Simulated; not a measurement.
# Hg2Nd2Bi2Se6, PBE: a self-consistent calculation at fixed positions

Program: an electronic-structure code (development build), plane waves with its own PAW datasets. The cell is a known structure type with other elements put in, then strained and with its atoms displaced. It was generated, and needn't be a real material.

## Input

Lengths are in Å, energies in eV and positions fractional. Keys for the starting density, mixing and convergence are left out.

```yaml
crystal:
  lattice:
    - [4.068415, 0.024854, 0.023059]
    - [1.988826, -7.666077, 0.026302]
    - [-0.05977, 0.02097, -10.753199]
  atoms:
    - { symbol: Hg, position: [0.456651, 0.088641, 0.739382] }
    - { symbol: Hg, position: [0.541372, 0.925865, 0.237544] }
    - { symbol: Nd, position: [0.001886, 0.998133, 0.00784] }
    - { symbol: Nd, position: [0.992131, 0.001353, 0.502971] }
    - { symbol: Bi, position: [0.726649, 0.502938, 0.751076] }
    - { symbol: Bi, position: [0.242441, 0.4915, 0.260976] }
    - { symbol: Se, position: [0.356496, 0.24585, 0.950112] }
    - { symbol: Se, position: [0.604841, 0.755496, 0.454659] }
    - { symbol: Se, position: [0.624811, 0.756744, 0.042714] }
    - { symbol: Se, position: [0.372866, 0.256401, 0.546452] }
    - { symbol: Se, position: [0.074189, 0.8798, 0.752592] }
    - { symbol: Se, position: [0.932067, 0.123268, 0.25406] }
kpoints:
  mp_grid: { grid: [5, 3, 2], shift: [0.0, 0.5, 0.0] }
magnetization:
  spin_polarized: false
scf:
  occupations: { method: fermi_dirac }
  lower_state_search: "off"
hamiltonian:
  pseudopotentials: { kind: paw }
  xc: pbe
basis:
  ecutwfc: 420
```

## Result

- Free energy: -99898.9484 eV per cell, -8324.9124 eV per atom (its zero depends on the PAW datasets)
- Energy extrapolated to zero smearing: -99898.2637 eV per cell
- Valence electrons: 194
- k-points at the start of the run: 16
- Spin: not polarised

Electrons near each atom are the smooth valence density's integral over a sphere (radii in Å: Hg 1.40, Nd 1.40, Bi 1.40, Se 1.40). The spheres may overlap, only waves up to 11 Å⁻¹ are summed, and the values aren't ionic charges.

| Atom | Electrons |
|---|---|
| Hg 1 | 18.83 |
| Hg 2 | 18.84 |
| Nd 3 | 11.65 |
| Nd 4 | 11.62 |
| Bi 5 | 12.55 |
| Bi 6 | 12.57 |
| Se 7 | 15.04 |
| Se 8 | 15.01 |
| Se 9 | 15.12 |
| Se 10 | 15.09 |
| Se 11 | 15.12 |
| Se 12 | 15.18 |

Long-wave Fourier components of the smooth valence density, as its integral over the cell times exp(-iG·r), in electrons:

| h k l | d, Å | Re | Im |
|---|---|---|---|
| 0 0 1 | 10.753 | -0.83 | 0.43 |
| 0 1 0 | 7.678 | 52.2 | -2.09 |
| 0 1 -1 | 6.260 | -10.9 | 3.39 |
| 0 1 1 | 6.237 | 14.8 | 0.78 |
| 0 0 2 | 5.376 | -17.0 | -2.51 |
| 0 1 -2 | 4.412 | -5.69 | 8.25 |
| 0 1 2 | 4.396 | -4.95 | -3.06 |
| 1 0 0 | 3.944 | -25.3 | -2.72 |
| 1 1 0 | 3.921 | -23.6 | -0.70 |
| 0 2 0 | 3.839 | 3.05 | 1.61 |
| 1 0 -1 | 3.715 | -7.74 | 2.96 |
| 1 1 -1 | 3.698 | 2.99 | -3.40 |
| 1 0 1 | 3.691 | 10.9 | -1.09 |
| 1 1 1 | 3.670 | -8.26 | -0.33 |

This state isn't known to be the ground state.
